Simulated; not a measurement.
# Ir2V6, PBE: a self-consistent calculation at fixed positions

Program: an electronic-structure code (development build), plane waves with its own PAW datasets. The cell is a slab in vacuum. It was generated, and needn't be a real material.

## Input

Lengths are in Å, energies in eV and positions fractional. Keys for the starting density, mixing and convergence are left out.

```yaml
crystal:
  lattice:
    - [5.046529, 0.0, 0.0]
    - [0.045492, 4.642315, 0.0]
    - [0.0, 0.0, 15.756015]
  atoms:
    - { symbol: Ir, position: [0.005639, 0.012198, 0.117277] }
    - { symbol: Ir, position: [0.530264, 0.460481, 0.276493] }
    - { symbol: V, position: [0.039628, 0.480617, 0.189051] }
    - { symbol: V, position: [0.796729, 0.998085, 0.26493] }
    - { symbol: V, position: [0.031382, 0.440663, 0.032615] }
    - { symbol: V, position: [0.333631, 0.932861, 0.271449] }
    - { symbol: V, position: [0.496365, 0.735631, 0.103172] }
    - { symbol: V, position: [0.534514, 0.228949, 0.117264] }
kpoints:
  mp_grid: { grid: [4, 4, 1], shift: [0.0, 0.0, 0.0] }
magnetization:
  spin_polarized: false
scf:
  occupations: { method: fermi_dirac }
  lower_state_search: "off"
hamiltonian:
  pseudopotentials: { kind: paw }
  xc: pbe
basis:
  ecutwfc: 420
```

## Result

- Free energy: -41338.6563 eV per cell, -5167.3320 eV per atom (its zero depends on the PAW datasets)
- Energy extrapolated to zero smearing: -41338.4150 eV per cell
- Valence electrons: 112
- k-points at the start of the run: 10
- Spin: not polarised

Electrons near each atom are the smooth valence density's integral over a sphere (radii in Å: Ir 1.40, V 1.40). The spheres may overlap, only waves up to 11 Å⁻¹ are summed, and the values aren't ionic charges.

| Atom | Electrons |
|---|---|
| Ir 1 | 16.12 |
| Ir 2 | 15.93 |
| V 3 | 12.23 |
| V 4 | 12.26 |
| V 5 | 12.02 |
| V 6 | 12.29 |
| V 7 | 12.19 |
| V 8 | 12.37 |

Long-wave Fourier components of the smooth valence density, as its integral over the cell times exp(-iG·r), in electrons:

| h k l | d, Å | Re | Im |
|---|---|---|---|
| 0 0 1 | 15.756 | 43.5 | -83.6 |
| 0 0 2 | 7.878 | -29.9 | -41.9 |
| 0 0 3 | 5.252 | -6.20 | 0.68 |
| 1 0 0 | 5.046 | -2.56 | 0.46 |
| 1 0 1 | 4.806 | 12.3 | 5.99 |
| 1 0 -1 | 4.806 | 8.76 | -10.0 |
| 0 1 0 | 4.642 | 0.67 | -5.01 |
| 0 1 1 | 4.453 | -5.36 | -8.90 |
| 0 1 -1 | 4.453 | -0.97 | 0.24 |
| 1 0 2 | 4.249 | 12.1 | -12.3 |
| 1 0 -2 | 4.249 | 14.8 | 5.72 |
| 0 1 2 | 4.000 | -10.8 | -4.00 |
| 0 1 -2 | 4.000 | -3.60 | 0.05 |
| 0 0 4 | 3.939 | 4.20 | -23.0 |

This state isn't known to be the ground state.
